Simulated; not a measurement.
# K2Sm2S4, PBE +U: a self-consistent calculation at fixed positions

Program: an electronic-structure code (development build), plane waves with its own PAW datasets. The cell is a slab in vacuum. It was generated, and needn't be a real material.

## Input

Lengths are in Å, energies in eV and positions fractional. Keys for the starting density, mixing and convergence are left out.

```yaml
crystal:
  lattice:
    - [3.926553, 0.0, 0.0]
    - [-0.047892, -7.520409, 0.0]
    - [0.0, 0.0, 22.24361992]
  atoms:
    - { symbol: K, position: [0.898215, 0.961406, 0.38433006] }
    - { symbol: K, position: [0.467461, 0.822954, 0.53314345] }
    - { symbol: Sm, position: [0.363975, 0.473586, 0.38213205], spin: 5.0 }
    - { symbol: Sm, position: [0.917769, 0.332714, 0.5322159], spin: 5.0 }
    - { symbol: S, position: [0.917589, 0.600698, 0.45578781] }
    - { symbol: S, position: [0.452519, 0.46569, 0.60300376] }
    - { symbol: S, position: [0.410338, 0.192569, 0.46589152] }
    - { symbol: S, position: [0.952888, 0.056371, 0.61786795] }
kpoints:
  mp_grid: { grid: [5, 3, 1], shift: [0.5, 0.5, 0.0] }
magnetization:
  spin_polarized: true
scf:
  occupations: { method: fermi_dirac, width: 0.0501 }
hamiltonian:
  pseudopotentials: { kind: paw }
  xc: pbe
  hubbard:
    sites: [{ species: Sm, l: f, u_eff: 4.08 }]
    projectors: all-electron-ortho-atomic
efield:
  axis: 3
  dipole_correction: true
basis:
  ecutwfc: 420
```

## Result

- Free energy: -23178.3079 eV per cell, -2897.2885 eV per atom (its zero depends on the PAW datasets)
- Energy extrapolated to zero smearing: -23178.2904 eV per cell
- Valence electrons: 74
- k-points at the start of the run: 8
- Spin: collinear
- Total spin moment of the cell: about 10.0 μB

Electrons near each atom are the smooth valence density's integral over a sphere (radii in Å: K 1.40, Sm 1.40, S 1.32). The spheres may overlap, only waves up to 11 Å⁻¹ are summed, and the values aren't ionic charges. The spin moments are the program's own, from other spheres that don't overlap.

| Atom | Electrons | Spin moment, μB |
|---|---|---|
| K 1 | 7.84 | 0.01 |
| K 2 | 7.87 | -0.02 |
| Sm 3 | 13.90 | 5.75 |
| Sm 4 | 13.76 | 5.03 |
| S 5 | 5.46 | -0.04 |
| S 6 | 5.18 | -0.40 |
| S 7 | 5.43 | -0.05 |
| S 8 | 4.97 | -0.85 |

Long-wave Fourier components of the smooth valence density, as its integral over the cell times exp(-iG·r), in electrons:

| h k l | d, Å | Re | Im |
|---|---|---|---|
| 0 0 1 | 22.244 | -62.9 | -6.68 |
| 0 0 2 | 11.122 | 36.1 | 8.20 |
| 0 1 0 | 7.520 | -12.5 | -10.4 |
| 0 0 3 | 7.415 | -7.78 | -3.20 |
| 0 1 1 | 7.124 | 13.1 | 14.0 |
| 0 1 -1 | 7.124 | 8.31 | 4.80 |
| 0 1 2 | 6.230 | -9.95 | -12.8 |
| 0 1 -2 | 6.230 | -2.38 | -0.72 |
| 0 0 4 | 5.561 | -9.37 | -5.72 |
| 0 1 3 | 5.280 | 4.96 | 7.49 |
| 0 1 -3 | 5.280 | -2.71 | 0.27 |
| 0 1 4 | 4.471 | -0.57 | -0.99 |
| 0 1 -4 | 4.471 | 5.23 | -2.80 |
| 0 0 5 | 4.449 | 11.3 | 14.2 |

This state isn't known to be the ground state. An open f shell has many self-consistent states, and a run often ends in a higher one.
